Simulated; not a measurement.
# Ce2S2Te, r2SCAN with spin-orbit coupling: a self-consistent calculation at fixed positions

Program: an electronic-structure code (development build), plane waves with its own PAW datasets. The cell is a known structure type with other elements put in, at an estimated volume. It was generated, and needn't be a real material.

## Input

Lengths are in Å, energies in eV and positions fractional. Keys for the starting density, mixing and convergence are left out.

```yaml
crystal:
  lattice:
    - [4.691673, 0.0, 0.0]
    - [-2.345836, 4.063111, 0.0]
    - [0.0, 0.0, 7.830716]
  atoms:
    - { symbol: Ce, position: [0.3333, 0.6667, 0.26589], spin: 1, spin_axis: [0.0, 0.0, 1.0] }
    - { symbol: Ce, position: [0.6667, 0.3333, 0.73411], spin: -1, spin_axis: [0.0, 0.0, 1.0] }
    - { symbol: S, position: [0.3333, 0.6667, 0.63633] }
    - { symbol: S, position: [0.6667, 0.3333, 0.36367] }
    - { symbol: Te, position: [0.0, 0.0, 0.0] }
kpoints:
  mp_grid: { grid: [5, 5, 3], shift: [0.0, 0.0, 0.5] }
magnetization:
  noncollinear: true
  spin_orbit: true
scf:
  occupations: { method: fermi_dirac }
hamiltonian:
  pseudopotentials: { kind: paw_fr }
  xc: r2scan
basis:
  ecutwfc: 500
```

## Result

- Free energy: -21955.7441 eV per cell, -4391.1488 eV per atom (its zero depends on the PAW datasets)
- Energy extrapolated to zero smearing: -21955.7281 eV per cell
- Valence electrons: 52
- k-points at the start of the run: 40
- Spin: spinor wavefunctions
- Total spin moment of the cell: about (0.0, 0.0, 0.0) μB

Electrons near each atom are the smooth valence density's integral over a sphere (radii in Å: Ce 1.40, S 1.32, Te 1.40). The spheres may overlap, only waves up to 11 Å⁻¹ are summed, and the values aren't ionic charges. The spin moments are the program's own, under a smooth weight round each atom that overlaps its neighbours', so an atom can show some of a neighbour's spin and they needn't add up to the total.

| Atom | Electrons | Spin moment (x, y, z), μB |
|---|---|---|
| Ce 1 | 9.24 | 0.00, 0.00, 0.92 |
| Ce 2 | 9.24 | 0.00, 0.00, -0.92 |
| S 3 | 5.45 | 0.00, 0.00, 0.01 |
| S 4 | 5.45 | 0.00, 0.00, -0.01 |
| Te 5 | 14.22 | 0.00, 0.00, 0.00 |

Long-wave Fourier components of the smooth valence density, as its integral over the cell times exp(-iG·r), in electrons:

| h k l | d, Å | Re | Im |
|---|---|---|---|
| 0 0 1 | 7.831 | 5.57 | 0.00 |
| 0 1 0 | 4.063 | 1.00 | 0.00 |
| 1 0 0 | 4.063 | 1.00 | 0.00 |
| 1 -1 0 | 4.063 | 0.99 | 0.00 |
| 0 0 2 | 3.915 | -2.35 | 0.00 |
| 0 1 1 | 3.607 | 19.4 | 0.00 |
| 0 1 -1 | 3.607 | 8.27 | 0.00 |
| 1 0 1 | 3.607 | 8.27 | 0.00 |
| 1 0 -1 | 3.607 | 19.4 | 0.00 |
| 1 -1 1 | 3.607 | 19.4 | 0.00 |
| 1 -1 -1 | 3.607 | 8.27 | 0.00 |
| 0 1 2 | 2.819 | 16.0 | 0.00 |
| 0 1 -2 | 2.819 | 10.6 | 0.00 |
| 1 0 2 | 2.819 | 10.6 | 0.00 |

This state isn't known to be the ground state. An open f shell has many self-consistent states, and a run often ends in a higher one.
